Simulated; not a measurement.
# O6Ba2Ti2, PBE with on-site exact exchange: a self-consistent calculation at fixed positions

Program: an electronic-structure code (development build), plane waves with its own PAW datasets. The cell is a known structure type with other elements put in, at an estimated volume. It was generated, and needn't be a real material.

## Input

Lengths are in Å, energies in eV and positions fractional. Keys for the starting density, mixing and convergence are left out.

```yaml
crystal:
  lattice:
    - [4.16973691, 4.16973691, 0.0]
    - [0.0, 4.16973691, 4.16973691]
    - [4.16973691, 0.0, 4.16973691]
  atoms:
    - { symbol: O, position: [0.0, 0.5, 0.0] }
    - { symbol: O, position: [0.5, 0.0, 0.5] }
    - { symbol: O, position: [0.0, 0.0, 0.5] }
    - { symbol: O, position: [0.5, 0.5, 0.0] }
    - { symbol: O, position: [0.0, 0.5, 0.5] }
    - { symbol: O, position: [0.5, 0.0, 0.0] }
    - { symbol: Ba, position: [0.0, 0.0, 0.0] }
    - { symbol: Ba, position: [0.5, 0.5, 0.5] }
    - { symbol: Ti, position: [0.25, 0.25, 0.25] }
    - { symbol: Ti, position: [0.75, 0.75, 0.75] }
kpoints:
  mp_grid: { grid: [4, 4, 4], shift: [0.0, 0.0, 0.0] }
magnetization:
  spin_polarized: false
scf:
  occupations: { method: cold, width: 0.1954 }
hamiltonian:
  pseudopotentials: { kind: paw }
  xc: pbe
  hubbard:
    projectors: all-electron-ortho-atomic
    sites: [{ species: Ti, l: d, exx: { coeff: 0.12 } }]
basis:
  ecutwfc: 420
```

## Result

- Free energy: -20315.1698 eV per cell, -2031.5170 eV per atom (its zero depends on the PAW datasets)
- Energy extrapolated to zero smearing: -20315.1698 eV per cell
- Valence electrons: 80
- k-points at the start of the run: 8
- Spin: not polarised

Electrons near each atom are the smooth valence density's integral over a sphere (radii in Å: O 0.95, Ba 1.40, Ti 1.40). The spheres may overlap, only waves up to 11 Å⁻¹ are summed, and the values aren't ionic charges.

| Atom | Electrons |
|---|---|
| O 1 | 5.64 |
| O 2 | 5.64 |
| O 3 | 5.64 |
| O 4 | 5.64 |
| O 5 | 5.64 |
| O 6 | 5.64 |
| Ba 7 | 7.38 |
| Ba 8 | 7.38 |
| Ti 9 | 11.06 |
| Ti 10 | 11.06 |

Eigenvalues of the Hubbard occupation matrices (for one spin):

- Ti 9 3d: 0.18 0.18 0.18 0.28 0.28
- Ti 10 3d: 0.18 0.18 0.18 0.28 0.28

Long-wave Fourier components of the smooth valence density, as its integral over the cell times exp(-iG·r), in electrons:

| h k l | d, Å | Re | Im |
|---|---|---|---|
| 0 1 1 | 4.170 | -17.0 | 0.00 |
| 1 0 1 | 4.170 | -17.0 | 0.00 |
| 1 1 0 | 4.170 | -17.0 | 0.00 |
| 0 1 -1 | 2.948 | 11.6 | 0.00 |
| 1 0 -1 | 2.948 | 11.6 | 0.00 |
| 1 1 2 | 2.948 | 11.6 | 0.00 |
| 1 2 1 | 2.948 | 11.6 | 0.00 |
| 1 -1 0 | 2.948 | 11.6 | 0.00 |
| 2 1 1 | 2.948 | 11.6 | 0.00 |
| 0 0 2 | 2.407 | 15.1 | 0.00 |
| 0 2 0 | 2.407 | 15.1 | 0.00 |
| 2 0 0 | 2.407 | 15.1 | 0.00 |
| 2 2 2 | 2.407 | 15.1 | 0.00 |
| 0 2 2 | 2.085 | 31.5 | 0.00 |

This state isn't known to be the ground state.
